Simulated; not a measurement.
# Te6B2, a composed functional: a self-consistent calculation at fixed positions

Program: an electronic-structure code (development build), plane waves with its own PAW datasets. The cell is a known structure type with other elements put in, at an estimated volume, with no exact symmetry. It was generated, and needn't be a real material.

## Input

Lengths are in Å, energies in eV and positions fractional. Keys for the starting density, mixing and convergence are left out.

```yaml
crystal:
  lattice:
    - [6.76129286, 0.04904318, 0.06393494]
    - [-3.33817455, 5.58037619, 0.01443303]
    - [0.06850628, 0.05741001, 7.18281254]
  atoms:
    - { symbol: Te, position: [0.331451, 0.009017, 0.26426] }
    - { symbol: Te, position: [0.311669, 0.317882, 0.739632] }
    - { symbol: Te, position: [0.965369, 0.306935, 0.295747] }
    - { symbol: Te, position: [0.680715, 0.997067, 0.754313] }
    - { symbol: Te, position: [0.665576, 0.652873, 0.243217] }
    - { symbol: Te, position: [0.987623, 0.672599, 0.762276] }
    - { symbol: B, position: [0.336305, 0.654648, 0.247741] }
    - { symbol: B, position: [0.632923, 0.332642, 0.757797] }
kpoints:
  mp_grid: { grid: [3, 3, 3], shift: [0.0, 0.0, 0.0] }
magnetization:
  spin_polarized: false
scf:
  occupations: { method: tetrahedron }
  lower_state_search: "off"
hamiltonian:
  pseudopotentials: { kind: paw }
  xc: { exchange: rpbe, correlation: lyp }
basis:
  ecutwfc: 420
```

## Result

- Free energy: -42218.1662 eV per cell, -5277.2708 eV per atom (its zero depends on the PAW datasets)
- Valence electrons: 102
- k-points at the start of the run: 14
- Spin: not polarised

Electrons near each atom are the smooth valence density's integral over a sphere (radii in Å: Te 1.40, B 1.15). The spheres may overlap, only waves up to 11 Å⁻¹ are summed, and the values aren't ionic charges.

| Atom | Electrons |
|---|---|
| Te 1 | 13.95 |
| Te 2 | 14.05 |
| Te 3 | 13.92 |
| Te 4 | 13.94 |
| Te 5 | 13.99 |
| Te 6 | 13.97 |
| B 7 | 2.49 |
| B 8 | 2.61 |

Long-wave Fourier components of the smooth valence density, as its integral over the cell times exp(-iG·r), in electrons:

| h k l | d, Å | Re | Im |
|---|---|---|---|
| 0 0 1 | 7.181 | -3.99 | 0.59 |
| 1 0 0 | 5.826 | -0.44 | 3.31 |
| 1 -1 0 | 5.752 | 1.11 | -1.51 |
| 0 1 0 | 5.604 | 0.12 | -2.51 |
| 1 0 1 | 4.580 | -3.69 | 4.61 |
| 1 -1 1 | 4.506 | 2.85 | -0.46 |
| 1 -1 -1 | 4.472 | 0.24 | -4.77 |
| 1 0 -1 | 4.471 | -0.51 | -0.93 |
| 0 1 1 | 4.453 | 1.90 | 5.71 |
| 0 1 -1 | 4.384 | -1.90 | 4.62 |
| 0 0 2 | 3.591 | -65.2 | 7.74 |
| 2 -1 0 | 3.380 | -28.3 | -1.74 |
| 1 1 0 | 3.290 | -24.8 | -2.33 |
| 1 -2 0 | 3.250 | -27.9 | 1.08 |

This state isn't known to be the ground state.
